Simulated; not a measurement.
# CDy, r2SCAN: a self-consistent calculation at fixed positions

Program: an electronic-structure code (development build), plane waves with its own PAW datasets. The cell is a known structure type with other elements put in, at an estimated volume. It was generated, and needn't be a real material.

## Input

Lengths are in Å, energies in eV and positions fractional. Keys for the starting density, mixing and convergence are left out.

```yaml
crystal:
  lattice:
    - [3.273877, 0.0, 0.0]
    - [0.0, 3.273877, 0.0]
    - [0.0, 0.0, 3.273877]
  atoms:
    - { symbol: C, position: [0.5, 0.5, 0.5] }
    - { symbol: Dy, position: [0.0, 0.0, 0.0] }
kpoints:
  mp_grid: { grid: [6, 6, 6], shift: [0.5, 0.5, 0.5] }
magnetization:
  spin_polarized: false
scf:
  occupations: { method: fermi_dirac }
  lower_state_search: standard
hamiltonian:
  pseudopotentials: { kind: paw }
  xc: r2scan
basis:
  ecutwfc: 500
```

## Result

- Free energy: -10863.9295 eV per cell, -5431.9647 eV per atom (its zero depends on the PAW datasets)
- Energy extrapolated to zero smearing: -10863.7978 eV per cell
- Valence electrons: 24
- k-points at the start of the run: 108 (the crystal's symmetry wasn't imposed)
- Spin: not polarised

Electrons near each atom are the smooth valence density's integral over a sphere (radii in Å: C 1.06, Dy 1.40). The spheres may overlap, only waves up to 11 Å⁻¹ are summed, and the values aren't ionic charges.

| Atom | Electrons |
|---|---|
| C 1 | 3.36 |
| Dy 2 | 17.77 |

Long-wave Fourier components of the smooth valence density, as its integral over the cell times exp(-iG·r), in electrons:

| h k l | d, Å | Re | Im |
|---|---|---|---|
| 0 0 1 | 3.274 | 10.7 | 0.00 |
| 0 1 0 | 3.274 | 10.7 | 0.00 |
| 1 0 0 | 3.274 | 10.7 | 0.00 |
| 0 1 1 | 2.315 | 11.7 | 0.00 |
| 0 1 -1 | 2.315 | 11.7 | 0.00 |
| 1 0 1 | 2.315 | 11.7 | 0.00 |
| 1 0 -1 | 2.315 | 11.7 | 0.00 |
| 1 1 0 | 2.315 | 11.7 | 0.00 |
| 1 -1 0 | 2.315 | 11.7 | 0.00 |
| 1 1 1 | 1.890 | 7.27 | 0.00 |
| 1 1 -1 | 1.890 | 7.27 | 0.00 |
| 1 -1 1 | 1.890 | 7.27 | 0.00 |
| 1 -1 -1 | 1.890 | 7.27 | 0.00 |
| 0 0 2 | 1.637 | 6.93 | 0.00 |

This state isn't known to be the ground state.
